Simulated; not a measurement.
# O2Sb4Ba4Mn4, PBE: a self-consistent calculation at fixed positions

Program: an electronic-structure code (development build), plane waves with its own PAW datasets. The cell matches entry 7221468 of the Crystallography Open Database, at 1.027 times its volume per atom.

## Input

Lengths are in Å, energies in eV and positions fractional. Keys for the starting density, mixing and convergence are left out.

```yaml
crystal:
  lattice:
    - [4.751516, 0.0, 0.0]
    - [-2.375758, 4.114934, 0.0]
    - [0.0, 0.0, 20.216642]
  atoms:
    - { symbol: O, position: [0.3333, 0.6667, 0.75] }
    - { symbol: O, position: [0.6666, 0.3333, 0.25] }
    - { symbol: Sb, position: [0.3333, 0.6667, 0.3873] }
    - { symbol: Sb, position: [0.6666, 0.3333, 0.8873] }
    - { symbol: Sb, position: [0.3333, 0.6667, 0.1127] }
    - { symbol: Sb, position: [0.6667, 0.3334, 0.6127] }
    - { symbol: Ba, position: [0.0, 0.0, 0.25] }
    - { symbol: Ba, position: [0.0, 0.0, 0.75] }
    - { symbol: Ba, position: [0.0, 0.0, 0.0] }
    - { symbol: Ba, position: [0.0, 0.0, 0.5] }
    - { symbol: Mn, position: [0.3333, 0.6667, 0.6495] }
    - { symbol: Mn, position: [0.6666, 0.3333, 0.1495] }
    - { symbol: Mn, position: [0.3333, 0.6667, 0.8505] }
    - { symbol: Mn, position: [0.6667, 0.3334, 0.3505] }
kpoints:
  mp_grid: { grid: [5, 5, 1], shift: [0.0, 0.0, 0.0] }
magnetization:
  spin_polarized: false
scf:
  occupations: { method: fermi_dirac }
  lower_state_search: "off"
hamiltonian:
  pseudopotentials: { kind: paw }
  xc: pbe
basis:
  ecutwfc: 420
```

## Result

- Free energy: -66467.9051 eV per cell, -4747.7075 eV per atom (its zero depends on the PAW datasets)
- Energy extrapolated to zero smearing: -66467.4394 eV per cell
- Valence electrons: 172
- k-points at the start of the run: 13
- Spin: not polarised

Electrons near each atom are the smooth valence density's integral over a sphere (radii in Å: O 0.95, Sb 1.40, Ba 1.40, Mn 1.40). The spheres may overlap, only waves up to 11 Å⁻¹ are summed, and the values aren't ionic charges.

| Atom | Electrons |
|---|---|
| O 1 | 5.57 |
| O 2 | 5.57 |
| Sb 3 | 13.11 |
| Sb 4 | 13.11 |
| Sb 5 | 13.11 |
| Sb 6 | 13.11 |
| Ba 7 | 7.38 |
| Ba 8 | 7.38 |
| Ba 9 | 7.35 |
| Ba 10 | 7.35 |
| Mn 11 | 14.21 |
| Mn 12 | 14.21 |
| Mn 13 | 14.21 |
| Mn 14 | 14.21 |

Long-wave Fourier components of the smooth valence density, as its integral over the cell times exp(-iG·r), in electrons:

| h k l | d, Å | Re | Im |
|---|---|---|---|
| 0 0 2 | 10.108 | -20.5 | 0.00 |
| 0 0 4 | 5.054 | -52.1 | 0.00 |
| 0 1 0 | 4.115 | -30.1 | 0.01 |
| 1 0 0 | 4.115 | -30.1 | -0.01 |
| 1 -1 0 | 4.115 | -30.1 | -0.02 |
| 0 1 1 | 4.032 | -17.9 | 0.00 |
| 0 1 -1 | 4.032 | 17.9 | -0.01 |
| 1 0 1 | 4.032 | 17.9 | 0.00 |
| 1 0 -1 | 4.032 | -17.9 | -0.01 |
| 1 -1 1 | 4.032 | -17.9 | -0.01 |
| 1 -1 -1 | 4.032 | 17.9 | 0.01 |
| 0 1 2 | 3.811 | 8.75 | 0.00 |
| 0 1 -2 | 3.811 | 8.75 | 0.00 |
| 1 0 2 | 3.811 | 8.76 | 0.00 |

This state isn't known to be the ground state.
